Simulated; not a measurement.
# Sr4Cl8, PBE: a self-consistent calculation at fixed positions

Program: an electronic-structure code (development build), plane waves with its own PAW datasets. The cell is a known structure type with other elements put in, then strained and with its atoms displaced. It was generated, and needn't be a real material.

## Input

Lengths are in Å, energies in eV and positions fractional. Keys for the starting density, mixing and convergence are left out.

```yaml
crystal:
  lattice:
    - [8.858672, 0.003505, -0.012808]
    - [0.004351, 10.975182, 0.032549]
    - [-0.005986, 0.012256, 4.142051]
  atoms:
    - { symbol: Sr, position: [0.095363, 0.825399, 0.349459] }
    - { symbol: Sr, position: [0.886207, 0.198661, 0.647833] }
    - { symbol: Sr, position: [0.637447, 0.689829, 0.658389] }
    - { symbol: Sr, position: [0.360368, 0.312992, 0.195108] }
    - { symbol: Cl, position: [0.106027, 0.105041, 0.219523] }
    - { symbol: Cl, position: [0.897564, 0.888183, 0.710645] }
    - { symbol: Cl, position: [0.628363, 0.370669, 0.774494] }
    - { symbol: Cl, position: [0.339282, 0.608659, 0.361469] }
    - { symbol: Cl, position: [0.84564, 0.642524, 0.225775] }
    - { symbol: Cl, position: [0.146125, 0.410956, 0.69909] }
    - { symbol: Cl, position: [0.321174, 0.866281, 0.803171] }
    - { symbol: Cl, position: [0.649088, 0.120409, 0.284572] }
kpoints:
  mp_grid: { grid: [2, 2, 4], shift: [0.5, 0.0, 0.0] }
magnetization:
  spin_polarized: false
scf:
  occupations: { method: fermi_dirac }
  lower_state_search: "off"
hamiltonian:
  pseudopotentials: { kind: paw }
  xc: pbe
basis:
  ecutwfc: 420
```

## Result

- Free energy: -22839.3362 eV per cell, -1903.2780 eV per atom (its zero depends on the PAW datasets)
- Energy extrapolated to zero smearing: -22839.3362 eV per cell
- Valence electrons: 96
- k-points at the start of the run: 8
- Spin: not polarised

Electrons near each atom are the smooth valence density's integral over a sphere (radii in Å: Sr 1.40, Cl 1.28). The spheres may overlap, only waves up to 11 Å⁻¹ are summed, and the values aren't ionic charges.

| Atom | Electrons |
|---|---|
| Sr 1 | 8.12 |
| Sr 2 | 7.97 |
| Sr 3 | 7.96 |
| Sr 4 | 7.91 |
| Cl 5 | 6.23 |
| Cl 6 | 6.32 |
| Cl 7 | 6.21 |
| Cl 8 | 6.19 |
| Cl 9 | 6.26 |
| Cl 10 | 6.19 |
| Cl 11 | 6.23 |
| Cl 12 | 6.22 |

Long-wave Fourier components of the smooth valence density, as its integral over the cell times exp(-iG·r), in electrons:

| h k l | d, Å | Re | Im |
|---|---|---|---|
| 0 1 0 | 10.975 | 0.27 | 1.24 |
| 1 0 0 | 8.859 | 5.86 | -0.76 |
| 1 1 0 | 6.896 | 12.9 | 4.08 |
| 1 -1 0 | 6.891 | 11.6 | -1.12 |
| 0 2 0 | 5.487 | -16.3 | 1.53 |
| 1 2 0 | 4.667 | 16.7 | -3.30 |
| 1 -2 0 | 4.663 | -14.7 | -6.47 |
| 2 0 0 | 4.429 | -6.94 | -1.36 |
| 0 0 1 | 4.142 | -11.7 | -0.01 |
| 2 1 0 | 4.109 | 1.99 | -2.50 |
| 2 -1 0 | 4.106 | 8.00 | 1.04 |
| 0 1 1 | 3.883 | -1.08 | -7.33 |
| 0 1 -1 | 3.868 | 2.00 | -2.92 |
| 1 0 -1 | 3.756 | 6.08 | -2.50 |

This state isn't known to be the ground state.
